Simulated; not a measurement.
# Rb3F6Tl, PBE: a self-consistent calculation at fixed positions

Program: an electronic-structure code (development build), plane waves with its own PAW datasets. The cell is strained, with displaced atoms. It was generated, and needn't be a real material.

## Input

Lengths are in Å, energies in eV and positions fractional. Keys for the starting density, mixing and convergence are left out.

```yaml
crystal:
  lattice:
    - [-0.19695, 6.540169, 0.034331]
    - [6.513337, -0.19695, 0.049397]
    - [3.122526, 3.146821, -4.579109]
  atoms:
    - { symbol: Rb, position: [0.500805, 0.492412, 0.003485] }
    - { symbol: F, position: [0.213312, 0.204688, 0.580327] }
    - { symbol: F, position: [0.802481, 0.79436, 0.42166] }
    - { symbol: Rb, position: [0.75106, 0.246649, 0.502522] }
    - { symbol: Rb, position: [0.251865, 0.754617, 0.505165] }
    - { symbol: F, position: [0.000314, 0.300652, 0.993941] }
    - { symbol: F, position: [0.283328, 0.993348, 0.005865] }
    - { symbol: F, position: [0.01267, 0.718849, 0.980159] }
    - { symbol: F, position: [0.708829, 0.000405, 0.998764] }
    - { symbol: Tl, position: [0.996748, 0.99575, 0.008623] }
kpoints:
  mp_grid: { grid: [4, 4, 4], shift: [0.5, 0.5, 0.0] }
magnetization:
  spin_polarized: false
scf:
  occupations: { method: methfessel_paxton, width: 0.0602 }
  lower_state_search: "off"
hamiltonian:
  pseudopotentials: { kind: paw }
  xc: pbe
basis:
  ecutwfc: 420
```

## Result

- Free energy: -26098.5657 eV per cell, -2609.8566 eV per atom (its zero depends on the PAW datasets)
- Energy extrapolated to zero smearing: -26098.5657 eV per cell
- Valence electrons: 82
- k-points at the start of the run: 32
- Spin: not polarised

Electrons near each atom are the smooth valence density's integral over a sphere (radii in Å: Rb 1.40, F 0.96, Tl 1.40). The spheres may overlap, only waves up to 11 Å⁻¹ are summed, and the values aren't ionic charges.

| Atom | Electrons |
|---|---|
| Rb 1 | 7.45 |
| F 2 | 6.76 |
| F 3 | 6.79 |
| Rb 4 | 7.48 |
| Rb 5 | 7.50 |
| F 6 | 6.79 |
| F 7 | 6.82 |
| F 8 | 6.81 |
| F 9 | 6.80 |
| Tl 10 | 12.75 |

Long-wave Fourier components of the smooth valence density, as its integral over the cell times exp(-iG·r), in electrons:

| h k l | d, Å | Re | Im |
|---|---|---|---|
| 1 0 0 | 5.362 | 17.3 | -0.59 |
| 0 1 0 | 5.359 | 17.5 | 0.42 |
| 1 0 1 | 5.305 | 16.4 | 0.22 |
| 0 1 1 | 5.279 | 15.2 | -0.46 |
| 1 -1 0 | 4.754 | 9.11 | -1.10 |
| 0 0 1 | 4.620 | 17.7 | 0.59 |
| 1 1 1 | 4.475 | 9.64 | -0.19 |
| 1 -1 1 | 3.319 | 5.27 | -0.72 |
| 1 -1 -1 | 3.308 | 4.74 | 1.05 |
| 2 0 1 | 3.265 | 34.4 | -2.21 |
| 0 2 1 | 3.252 | 34.7 | 0.72 |
| 1 1 0 | 3.245 | 6.45 | 1.02 |
| 1 1 2 | 3.185 | 4.01 | -0.63 |
| 2 -1 0 | 2.849 | -7.62 | -0.17 |

This state isn't known to be the ground state.
